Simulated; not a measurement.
# Au3In3La3, BLYP: a self-consistent calculation at fixed positions

Program: an electronic-structure code (development build), plane waves with its own PAW datasets. The cell is a slab in vacuum. It was generated, and needn't be a real material.

## Input

Lengths are in Å, energies in eV and positions fractional. Keys for the starting density, mixing and convergence are left out.

```yaml
crystal:
  lattice:
    - [7.842968, 0.0, 0.0]
    - [3.545517, 6.713797, 0.0]
    - [0.0, 0.0, 19.1603567]
  atoms:
    - { symbol: Au, position: [0.010092, 0.986555, 0.44362431] }
    - { symbol: In, position: [0.267853, 0.991116, 0.55400963] }
    - { symbol: In, position: [0.014642, 0.732979, 0.54962071] }
    - { symbol: In, position: [0.776114, 0.232254, 0.54793524] }
    - { symbol: Au, position: [0.668632, 0.678318, 0.55637569] }
    - { symbol: Au, position: [0.341672, 0.316164, 0.55405626] }
    - { symbol: La, position: [0.576481, 0.99414, 0.44636784] }
    - { symbol: La, position: [0.003749, 0.420988, 0.44621117] }
    - { symbol: La, position: [0.43814, 0.568645, 0.44606689] }
kpoints:
  mp_grid: { grid: [3, 3, 1], shift: [0.0, 0.5, 0.0] }
magnetization:
  spin_polarized: false
scf:
  occupations: { method: fermi_dirac }
  lower_state_search: "off"
hamiltonian:
  pseudopotentials: { kind: paw }
  xc: blyp
efield:
  axis: 3
  dipole_correction: true
basis:
  ecutwfc: 420
```

## Result

- Free energy: -75177.9452 eV per cell, -8353.1050 eV per atom (its zero depends on the PAW datasets)
- Energy extrapolated to zero smearing: -75177.7697 eV per cell
- Valence electrons: 129
- k-points at the start of the run: 5
- Spin: not polarised

Electrons near each atom are the smooth valence density's integral over a sphere (radii in Å: Au 1.40, In 1.40, La 1.40). The spheres may overlap, only waves up to 11 Å⁻¹ are summed, and the values aren't ionic charges.

| Atom | Electrons |
|---|---|
| Au 1 | 17.84 |
| In 2 | 11.46 |
| In 3 | 11.46 |
| In 4 | 11.44 |
| Au 5 | 17.82 |
| Au 6 | 17.83 |
| La 7 | 8.21 |
| La 8 | 8.19 |
| La 9 | 8.18 |

Long-wave Fourier components of the smooth valence density, as its integral over the cell times exp(-iG·r), in electrons:

| h k l | d, Å | Re | Im |
|---|---|---|---|
| 0 0 1 | 19.160 | -119 | 7.72 |
| 0 0 2 | 9.580 | 93.8 | -14.8 |
| 1 0 0 | 6.935 | 4.40 | -1.12 |
| 0 1 0 | 6.714 | 7.44 | 1.66 |
| 1 1 0 | 6.606 | 1.80 | -0.51 |
| 1 0 1 | 6.521 | -4.07 | -5.16 |
| 1 0 -1 | 6.521 | -4.35 | 7.13 |
| 0 0 3 | 6.387 | -58.7 | 20.5 |
| 0 1 1 | 6.336 | -6.90 | -6.31 |
| 0 1 -1 | 6.336 | -6.93 | 3.46 |
| 1 1 1 | 6.245 | -1.32 | -6.88 |
| 1 1 -1 | 6.245 | -2.27 | 7.50 |
| 1 0 2 | 5.618 | 3.42 | 10.5 |
| 1 0 -2 | 5.618 | 3.85 | -11.8 |

This state isn't known to be the ground state.
